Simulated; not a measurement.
# KNdS2, PBE +U: a self-consistent calculation at fixed positions

Program: an electronic-structure code (development build), plane waves with its own PAW datasets. The cell is strained, with displaced atoms. It was generated, and needn't be a real material.

## Input

Lengths are in Å, energies in eV and positions fractional. Keys for the starting density, mixing and convergence are left out.

```yaml
crystal:
  lattice:
    - [4.158677, -0.046218, -0.119731]
    - [-2.119364, 3.585793, 0.156027]
    - [-2.30265, 1.405395, 7.206842]
  atoms:
    - { symbol: K, position: [0.983799, 0.965101, 0.021052] }
    - { symbol: Nd, position: [0.50386, 0.463652, 0.501331] }
    - { symbol: S, position: [0.274683, 0.730756, 0.724526] }
    - { symbol: S, position: [0.706612, 0.201156, 0.289896] }
kpoints:
  mp_grid: { grid: [5, 5, 3], shift: [0.5, 0.0, 0.5] }
magnetization:
  spin_polarized: true
scf:
  occupations: { method: fermi_dirac, width: 0.0193 }
hamiltonian:
  pseudopotentials: { kind: paw }
  xc: pbe
  hubbard:
    projectors: all-electron-ortho-atomic
    sites: [{ species: Nd, l: f, u_eff: 5.13 }]
basis:
  ecutwfc: 420
```

## Result

- Free energy: -10679.4558 eV per cell, -2669.8640 eV per atom (its zero depends on the PAW datasets)
- Energy extrapolated to zero smearing: -10679.4558 eV per cell
- Valence electrons: 35
- k-points at the start of the run: 38
- Spin: collinear
- Total spin moment of the cell: about 3.0 μB

Electrons near each atom are the smooth valence density's integral over a sphere (radii in Å: K 1.40, Nd 1.40, S 1.32). The spheres may overlap, only waves up to 11 Å⁻¹ are summed, and the values aren't ionic charges. The spin moments are the program's own, from other spheres that don't overlap.

| Atom | Electrons | Spin moment, μB |
|---|---|---|
| K 1 | 7.90 | 0.00 |
| Nd 2 | 11.42 | 2.97 |
| S 3 | 5.37 | -0.03 |
| S 4 | 5.42 | -0.03 |

Eigenvalues of the Hubbard occupation matrices (spin up; spin down):

- Nd 2 4f: 0.00 0.02 0.02 0.03 1.00 1.00 1.00; 0.00 0.00 0.00 0.01 0.01 0.01 0.02

Long-wave Fourier components of the smooth valence density, as its integral over the cell times exp(-iG·r), in electrons:

| h k l | d, Å | Re | Im |
|---|---|---|---|
| 0 0 1 | 7.098 | -6.18 | -0.81 |
| 1 -1 -1 | 3.614 | 0.48 | 1.75 |
| 0 0 2 | 3.549 | 7.08 | -1.07 |
| 1 0 0 | 3.495 | -3.42 | 0.70 |
| 0 1 0 | 3.479 | -1.21 | -0.36 |
| 0 1 1 | 3.430 | 6.47 | 1.03 |
| 1 0 -1 | 3.396 | 6.99 | 0.55 |
| 1 -1 0 | 3.348 | 6.34 | -1.52 |
| 1 -1 -2 | 3.106 | 16.7 | -1.13 |
| 1 0 1 | 2.927 | 16.5 | -0.27 |
| 0 1 -1 | 2.888 | 15.2 | 4.35 |
| 0 1 2 | 2.805 | 0.40 | -1.28 |
| 1 0 -2 | 2.760 | 1.19 | 2.12 |
| 1 -1 1 | 2.658 | -0.59 | 0.25 |

This state isn't known to be the ground state. An open f shell has many self-consistent states, and a run often ends in a higher one.
